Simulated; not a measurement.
# PtGa2, r2SCAN: a self-consistent calculation at fixed positions

Program: an electronic-structure code (development build), plane waves with its own PAW datasets. The cell matches entry 9009033 of the Crystallography Open Database, at 0.978 times its volume per atom.

## Input

Lengths are in Å, energies in eV and positions fractional. Keys for the starting density, mixing and convergence are left out.

```yaml
crystal:
  lattice:
    - [0.0, 2.934114, 2.934114]
    - [2.934114, 0.0, 2.934114]
    - [2.934114, 2.934114, 0.0]
  atoms:
    - { symbol: Pt, position: [0.0, 0.0, 0.0] }
    - { symbol: Ga, position: [0.25, 0.25, 0.25] }
    - { symbol: Ga, position: [0.75, 0.75, 0.75] }
kpoints:
  mp_grid: { grid: [5, 5, 5], shift: [0.0, 0.0, 0.0] }
magnetization:
  spin_polarized: false
scf:
  occupations: { method: fermi_dirac }
  lower_state_search: "off"
hamiltonian:
  pseudopotentials: { kind: paw }
  xc: r2scan
basis:
  ecutwfc: 500
```

## Result

- Free energy: -20119.1720 eV per cell, -6706.3907 eV per atom (its zero depends on the PAW datasets)
- Energy extrapolated to zero smearing: -20119.1428 eV per cell
- Valence electrons: 44
- k-points at the start of the run: 10
- Spin: not polarised

Electrons near each atom are the smooth valence density's integral over a sphere (radii in Å: Pt 1.40, Ga 1.40). The spheres may overlap, only waves up to 11 Å⁻¹ are summed, and the values aren't ionic charges.

| Atom | Electrons |
|---|---|
| Pt 1 | 17.54 |
| Ga 2 | 12.29 |
| Ga 3 | 12.29 |

Long-wave Fourier components of the smooth valence density, as its integral over the cell times exp(-iG·r), in electrons:

| h k l | d, Å | Re | Im |
|---|---|---|---|
| 0 0 1 | 3.388 | 12.1 | 0.00 |
| 0 1 0 | 3.388 | 12.1 | 0.00 |
| 1 0 0 | 3.388 | 12.1 | 0.00 |
| 1 1 1 | 3.388 | 12.1 | 0.00 |
| 0 1 1 | 2.934 | -7.23 | 0.00 |
| 1 0 1 | 2.934 | -7.23 | 0.00 |
| 1 1 0 | 2.934 | -7.23 | 0.00 |
| 1 2 1 | 2.075 | 21.0 | 0.00 |
| 2 1 1 | 2.075 | 21.0 | 0.00 |
| 0 1 -1 | 2.075 | 21.0 | 0.00 |
| 1 0 -1 | 2.075 | 21.0 | 0.00 |
| 1 1 2 | 2.075 | 21.0 | 0.00 |
| 1 -1 0 | 2.075 | 21.0 | 0.00 |
| 0 1 2 | 1.769 | 4.94 | 0.00 |

This state isn't known to be the ground state.
